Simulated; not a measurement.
# Bi2Cl4Cu2S2, r2SCAN +U: a self-consistent calculation at fixed positions

Program: an electronic-structure code (development build), plane waves with its own PAW datasets. The cell is a slab in vacuum. It was generated, and needn't be a real material.

## Input

Lengths are in Å, energies in eV and positions fractional. Keys for the starting density, mixing and convergence are left out.

```yaml
crystal:
  lattice:
    - [8.542911, 0.0, 0.0]
    - [0.185918, 8.843054, 0.0]
    - [0.0, 0.0, 12.731711]
  atoms:
    - { symbol: Bi, position: [0.750025, 0.486076, 0.094446] }
    - { symbol: Bi, position: [0.271931, 0.181825, 0.134206] }
    - { symbol: Cl, position: [0.413612, 0.511673, 0.136559] }
    - { symbol: Cl, position: [0.92845, 0.157368, 0.098767] }
    - { symbol: Cl, position: [0.56422, 0.163911, 0.106299] }
    - { symbol: Cl, position: [0.032313, 0.561799, 0.133803] }
    - { symbol: Cu, position: [0.485779, 0.849568, 0.109547], spin: 1.0 }
    - { symbol: Cu, position: [0.984293, 0.850046, 0.110044], spin: 1.0 }
    - { symbol: S, position: [0.747644, 0.75883, 0.075324] }
    - { symbol: S, position: [0.247123, 0.919835, 0.160184] }
kpoints:
  mp_grid: { grid: [2, 2, 1], shift: [0.5, 0.0, 0.0] }
magnetization:
  spin_polarized: true
scf:
  occupations: { method: fermi_dirac }
hamiltonian:
  pseudopotentials: { kind: paw }
  xc: r2scan
  hubbard:
    projectors: all-electron-ortho-atomic
    sites: [{ species: Cu, l: d, u_eff: 5.61 }]
basis:
  ecutwfc: 500
```

## Result

- Free energy: -44232.7530 eV per cell, -4423.2753 eV per atom (its zero depends on the PAW datasets)
- Energy extrapolated to zero smearing: -44232.7462 eV per cell
- Valence electrons: 108
- k-points at the start of the run: 2
- Spin: collinear, with every site's spin moment under 0.01 μB

Electrons near each atom are the smooth valence density's integral over a sphere (radii in Å: Bi 1.40, Cl 1.28, Cu 1.40, S 1.32). The spheres may overlap, only waves up to 11 Å⁻¹ are summed, and the values aren't ionic charges.

| Atom | Electrons |
|---|---|
| Bi 1 | 12.62 |
| Bi 2 | 12.68 |
| Cl 3 | 6.16 |
| Cl 4 | 6.16 |
| Cl 5 | 6.20 |
| Cl 6 | 6.21 |
| Cu 7 | 18.35 |
| Cu 8 | 18.33 |
| S 9 | 5.38 |
| S 10 | 5.42 |

Long-wave Fourier components of the smooth valence density, as its integral over the cell times exp(-iG·r), in electrons:

| h k l | d, Å | Re | Im |
|---|---|---|---|
| 0 0 1 | 12.732 | 78.1 | -68.2 |
| 0 1 0 | 8.843 | 13.1 | 16.3 |
| 1 0 0 | 8.541 | -1.16 | 1.02 |
| 0 1 1 | 7.263 | 18.7 | 3.97 |
| 0 1 -1 | 7.263 | -0.13 | 22.2 |
| 1 0 1 | 7.093 | -5.13 | 6.41 |
| 1 0 -1 | 7.093 | 3.97 | 4.33 |
| 0 0 2 | 6.366 | 12.6 | -91.2 |
| 1 1 0 | 6.209 | -8.44 | -10.8 |
| 1 -1 0 | 6.080 | 7.03 | -17.5 |
| 1 1 1 | 5.581 | -12.4 | -2.80 |
| 1 1 -1 | 5.581 | 0.14 | -13.4 |
| 1 -1 1 | 5.486 | -6.30 | -16.2 |
| 1 -1 -1 | 5.486 | 16.7 | -7.90 |

This state isn't known to be the ground state.
